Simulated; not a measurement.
# Ni5Yb, PBE: a self-consistent calculation at fixed positions

Program: an electronic-structure code (development build), plane waves with its own PAW datasets. The cell matches entry 1538923 of the Crystallography Open Database, at 0.994 times its volume per atom.

## Input

Lengths are in Å, energies in eV and positions fractional. Keys for the starting density, mixing and convergence are left out.

```yaml
crystal:
  lattice:
    - [4.81554878, 0.0, 0.0]
    - [-2.40777439, 4.17038897, 0.0]
    - [0.0, 0.0, 3.96738954]
  atoms:
    - { symbol: Ni, position: [0.5, 0.0, 0.5] }
    - { symbol: Ni, position: [0.5, 0.5, 0.5] }
    - { symbol: Ni, position: [0.0, 0.5, 0.5] }
    - { symbol: Ni, position: [0.3333, 0.6667, 0.0] }
    - { symbol: Ni, position: [0.6666, 0.3333, 0.0] }
    - { symbol: Yb, position: [0.0, 0.0, 0.0] }
kpoints:
  mp_grid: { grid: [4, 4, 5], shift: [0.0, 0.0, 0.0] }
magnetization:
  spin_polarized: true
scf:
  occupations: { method: fermi_dirac }
hamiltonian:
  pseudopotentials: { kind: paw }
  xc: pbe
basis:
  ecutwfc: 420
```

## Result

- Free energy: -42994.9646 eV per cell, -7165.8274 eV per atom (its zero depends on the PAW datasets)
- Energy extrapolated to zero smearing: -42994.7660 eV per cell
- Valence electrons: 114
- k-points at the start of the run: 21
- Spin: collinear
- Total spin moment of the cell: about -2.3 μB

Electrons near each atom are the smooth valence density's integral over a sphere (radii in Å: Ni 1.38, Yb 1.40). The spheres may overlap, only waves up to 11 Å⁻¹ are summed, and the values aren't ionic charges. The spin moments are the program's own, from other spheres that don't overlap.

| Atom | Electrons | Spin moment, μB |
|---|---|---|
| Ni 1 | 17.95 | -0.44 |
| Ni 2 | 17.94 | -0.44 |
| Ni 3 | 17.94 | -0.44 |
| Ni 4 | 17.91 | -0.40 |
| Ni 5 | 17.91 | -0.40 |
| Yb 6 | 22.15 | -0.37 |

Long-wave Fourier components of the smooth valence density, as its integral over the cell times exp(-iG·r), in electrons:

| h k l | d, Å | Re | Im |
|---|---|---|---|
| 0 1 0 | 4.170 | -11.6 | 0.00 |
| 1 0 0 | 4.170 | -11.6 | 0.00 |
| 1 -1 0 | 4.170 | -11.6 | 0.00 |
| 0 0 1 | 3.967 | 3.73 | 0.00 |
| 0 1 1 | 2.874 | 16.0 | 0.00 |
| 0 1 -1 | 2.874 | 16.0 | 0.00 |
| 1 0 1 | 2.874 | 16.0 | 0.00 |
| 1 0 -1 | 2.874 | 16.0 | 0.00 |
| 1 -1 1 | 2.874 | 16.0 | 0.00 |
| 1 -1 -1 | 2.874 | 16.0 | 0.00 |
| 1 1 0 | 2.408 | 26.0 | 0.01 |
| 1 -2 0 | 2.408 | 26.0 | 0.01 |
| 2 -1 0 | 2.408 | 26.0 | 0.02 |
| 0 2 0 | 2.085 | 33.9 | 0.00 |

This state isn't known to be the ground state.
